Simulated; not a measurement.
# Si4Ta4Rh4, a composed functional: a self-consistent calculation at fixed positions

Program: an electronic-structure code (development build), plane waves with its own PAW datasets. The cell is strained, with displaced atoms. It was generated, and needn't be a real material.

## Input

Lengths are in Å, energies in eV and positions fractional. Keys for the starting density, mixing and convergence are left out.

```yaml
crystal:
  lattice:
    - [6.411024, -0.005189, 0.007597]
    - [-0.003054, 3.768009, 0.0003]
    - [0.008709, 0.000584, 7.35958]
  atoms:
    - { symbol: Si, position: [0.772613, 0.251521, 0.639663] }
    - { symbol: Si, position: [0.700674, 0.768641, 0.134786] }
    - { symbol: Si, position: [0.277573, 0.214363, 0.8529] }
    - { symbol: Si, position: [0.221324, 0.744458, 0.361341] }
    - { symbol: Ta, position: [0.016067, 0.233687, 0.18947] }
    - { symbol: Ta, position: [0.479299, 0.770385, 0.66008] }
    - { symbol: Ta, position: [0.535074, 0.275076, 0.336617] }
    - { symbol: Ta, position: [0.981795, 0.724453, 0.83694] }
    - { symbol: Rh, position: [0.137142, 0.250821, 0.54957] }
    - { symbol: Rh, position: [0.341368, 0.781001, 0.074323] }
    - { symbol: Rh, position: [0.635086, 0.2562, 0.926837] }
    - { symbol: Rh, position: [0.8489, 0.728524, 0.445809] }
kpoints:
  mp_grid: { grid: [3, 5, 3], shift: [0.5, 0.0, 0.5] }
magnetization:
  spin_polarized: false
scf:
  occupations: { method: fermi_dirac }
  lower_state_search: "off"
hamiltonian:
  pseudopotentials: { kind: paw }
  xc: { exchange: r2scan, correlation: pbesol }
basis:
  ecutwfc: 500
```

## Result

- Free energy: -68092.3243 eV per cell, -5674.3604 eV per atom (its zero depends on the PAW datasets)
- Energy extrapolated to zero smearing: -68092.2692 eV per cell
- Valence electrons: 136
- k-points at the start of the run: 23
- Spin: not polarised

Electrons near each atom are the smooth valence density's integral over a sphere (radii in Å: Si 1.40, Ta 1.40, Rh 1.40). The spheres may overlap, only waves up to 11 Å⁻¹ are summed, and the values aren't ionic charges.

| Atom | Electrons |
|---|---|
| Si 1 | 4.26 |
| Si 2 | 4.05 |
| Si 3 | 4.08 |
| Si 4 | 4.29 |
| Ta 5 | 11.12 |
| Ta 6 | 11.18 |
| Ta 7 | 11.19 |
| Ta 8 | 11.07 |
| Rh 9 | 16.74 |
| Rh 10 | 16.75 |
| Rh 11 | 16.72 |
| Rh 12 | 16.76 |

Long-wave Fourier components of the smooth valence density, as the integral over the cell of the density times exp(-iG·r), in electrons:

| h k l | d, Å | Re | Im |
|---|---|---|---|
| 0 0 1 | 7.360 | -3.58 | -1.34 |
| 1 0 0 | 6.411 | 0.18 | 0.50 |
| 1 0 1 | 4.840 | -16.1 | -3.06 |
| 1 0 -1 | 4.828 | -12.2 | -0.62 |
| 0 1 0 | 3.768 | 0.03 | -0.34 |
| 0 0 2 | 3.680 | 16.7 | 1.86 |
| 0 1 1 | 3.354 | 0.18 | 0.53 |
| 0 1 -1 | 3.354 | 6.42 | 1.46 |
| 1 -1 0 | 3.251 | -3.38 | -4.41 |
| 1 1 0 | 3.246 | -1.03 | -3.84 |
| 2 0 0 | 3.205 | 10.6 | -2.88 |
| 1 0 2 | 3.195 | -22.7 | 0.37 |
| 1 0 -2 | 3.188 | 24.3 | -1.02 |
| 1 -1 1 | 2.975 | -25.2 | -5.39 |

This state isn't known to be the ground state.
